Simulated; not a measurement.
# Sn2P4Zn2, a composed functional: a self-consistent calculation at fixed positions

Program: an electronic-structure code (development build), plane waves with its own PAW datasets. The cell is a known structure type with other elements put in, at an estimated volume. It was generated, and needn't be a real material.

## Input

Lengths are in Å, energies in eV and positions fractional. Keys for the starting density, mixing and convergence are left out.

```yaml
crystal:
  lattice:
    - [0.0, 5.600835, 0.0]
    - [5.600835, 0.0, 0.0]
    - [2.800418, 2.800418, -5.600835]
  atoms:
    - { symbol: Sn, position: [0.5, 0.5, 0.0] }
    - { symbol: Sn, position: [0.25, 0.75, 0.5] }
    - { symbol: P, position: [0.375, 0.362, 0.75] }
    - { symbol: P, position: [0.638, 0.125, 0.25] }
    - { symbol: P, position: [0.875, 0.888, 0.75] }
    - { symbol: P, position: [0.112, 0.625, 0.25] }
    - { symbol: Zn, position: [0.0, 0.0, 0.0] }
    - { symbol: Zn, position: [0.75, 0.25, 0.5] }
kpoints:
  mp_grid: { grid: [4, 4, 3], shift: [0.5, 0.5, 0.5] }
magnetization:
  spin_polarized: false
scf:
  occupations: { method: cold, width: 0.0214 }
  lower_state_search: "off"
hamiltonian:
  pseudopotentials: { kind: paw }
  xc: { exchange: { rpw86: 0.43, rpbe: 0.57 }, correlation: pbe }
basis:
  ecutwfc: 420
```

## Result

- Free energy: -21824.0933 eV per cell, -2728.0117 eV per atom (its zero depends on the PAW datasets)
- Energy extrapolated to zero smearing: -21824.0933 eV per cell
- Valence electrons: 72
- k-points at the start of the run: 16
- Spin: not polarised

Electrons near each atom are the smooth valence density's integral over a sphere (radii in Å: Sn 1.40, P 1.39, Zn 1.40). The spheres may overlap, only waves up to 11 Å⁻¹ are summed, and the values aren't ionic charges.

| Atom | Electrons |
|---|---|
| Sn 1 | 12.44 |
| Sn 2 | 12.44 |
| P 3 | 4.69 |
| P 4 | 4.69 |
| P 5 | 4.69 |
| P 6 | 4.69 |
| Zn 7 | 11.47 |
| Zn 8 | 11.47 |

Long-wave Fourier components of the smooth valence density, as its integral over the cell times exp(-iG·r), in electrons:

| h k l | d, Å | Re | Im |
|---|---|---|---|
| 0 1 1 | 5.010 | -0.34 | -0.34 |
| 1 0 1 | 5.010 | -0.34 | 0.34 |
| 0 1 0 | 5.010 | -0.34 | 0.34 |
| 1 0 0 | 5.010 | -0.34 | -0.34 |
| 1 -1 1 | 3.234 | 34.8 | 8.52 |
| 1 -1 -1 | 3.234 | 34.8 | -8.52 |
| 1 1 0 | 3.234 | 34.8 | 8.52 |
| 1 1 2 | 3.234 | 34.8 | -8.52 |
| 0 1 2 | 3.107 | 0.05 | -0.05 |
| 0 1 -1 | 3.107 | 0.05 | 0.05 |
| 1 0 2 | 3.107 | 0.05 | 0.05 |
| 1 0 -1 | 3.107 | 0.05 | -0.05 |
| 0 0 2 | 2.800 | 25.4 | 0.00 |
| 0 2 1 | 2.800 | 25.4 | 0.00 |

This state isn't known to be the ground state.
